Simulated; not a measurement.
# NiDy2Si4Al6, LDA: a self-consistent calculation at fixed positions

Program: an electronic-structure code (development build), plane waves with its own PAW datasets. The cell is a known structure type with other elements put in, at an estimated volume. It was generated, and needn't be a real material.

## Input

Lengths are in Å, energies in eV and positions fractional. Keys for the starting density, mixing and convergence are left out.

```yaml
crystal:
  lattice:
    - [2.042497, 3.537706, 0.0]
    - [-2.042497, 3.537706, 0.0]
    - [0.0, -2.358471, 16.615187]
  atoms:
    - { symbol: Ni, position: [0.0, 0.0, 0.0] }
    - { symbol: Dy, position: [0.43376, 0.43386, 0.30138] }
    - { symbol: Dy, position: [0.56624, 0.56614, 0.69862] }
    - { symbol: Si, position: [0.13494, 0.13494, 0.40482] }
    - { symbol: Si, position: [0.86506, 0.86506, 0.59518] }
    - { symbol: Si, position: [0.73418, 0.73408, 0.20244] }
    - { symbol: Si, position: [0.26582, 0.26592, 0.79756] }
    - { symbol: Al, position: [0.81488, 0.81478, 0.44454] }
    - { symbol: Al, position: [0.18512, 0.18522, 0.55546] }
    - { symbol: Al, position: [0.68186, 0.68176, 0.04548] }
    - { symbol: Al, position: [0.31814, 0.31824, 0.95452] }
    - { symbol: Al, position: [0.0499, 0.0499, 0.1497] }
    - { symbol: Al, position: [0.9501, 0.9501, 0.8503] }
kpoints:
  mp_grid: { grid: [5, 5, 1], shift: [0.0, 0.0, 0.0] }
magnetization:
  spin_polarized: false
scf:
  occupations: { method: cold, width: 0.0538 }
  lower_state_search: "off"
hamiltonian:
  pseudopotentials: { kind: paw }
  xc: lda
basis:
  ecutwfc: 420
```

## Result

- Free energy: -32064.5597 eV per cell, -2466.5046 eV per atom (its zero depends on the PAW datasets)
- Energy extrapolated to zero smearing: -32064.5562 eV per cell
- Valence electrons: 92
- k-points at the start of the run: 13
- Spin: not polarised

Electrons near each atom are the smooth valence density's integral over a sphere (radii in Å: Ni 1.38, Dy 1.40, Si 1.40, Al 1.40). The spheres may overlap, only waves up to 11 Å⁻¹ are summed, and the values aren't ionic charges.

| Atom | Electrons |
|---|---|
| Ni 1 | 18.02 |
| Dy 2 | 18.00 |
| Dy 3 | 18.00 |
| Si 4 | 3.61 |
| Si 5 | 3.61 |
| Si 6 | 3.50 |
| Si 7 | 3.50 |
| Al 8 | 2.32 |
| Al 9 | 2.32 |
| Al 10 | 2.23 |
| Al 11 | 2.23 |
| Al 12 | 2.20 |
| Al 13 | 2.20 |

Long-wave Fourier components of the smooth valence density, as its integral over the cell times exp(-iG·r), in electrons:

| h k l | d, Å | Re | Im |
|---|---|---|---|
| 0 0 1 | 16.615 | 4.75 | 0.00 |
| 0 0 2 | 8.308 | -9.13 | 0.00 |
| 0 0 3 | 5.538 | 38.6 | 0.00 |
| 0 0 4 | 4.154 | 21.9 | 0.00 |
| 0 1 0 | 3.529 | -7.53 | 0.00 |
| 1 0 0 | 3.529 | -7.52 | 0.00 |
| 1 1 -1 | 3.529 | -7.51 | 0.00 |
| 0 1 -1 | 3.503 | 28.9 | 0.00 |
| 1 0 -1 | 3.503 | 29.0 | 0.00 |
| 1 1 0 | 3.503 | 29.0 | 0.00 |
| 0 1 1 | 3.403 | 11.9 | 0.00 |
| 1 0 1 | 3.403 | 11.9 | 0.00 |
| 1 1 -2 | 3.403 | 11.9 | 0.00 |
| 0 1 -2 | 3.334 | 24.9 | 0.00 |

This state isn't known to be the ground state.
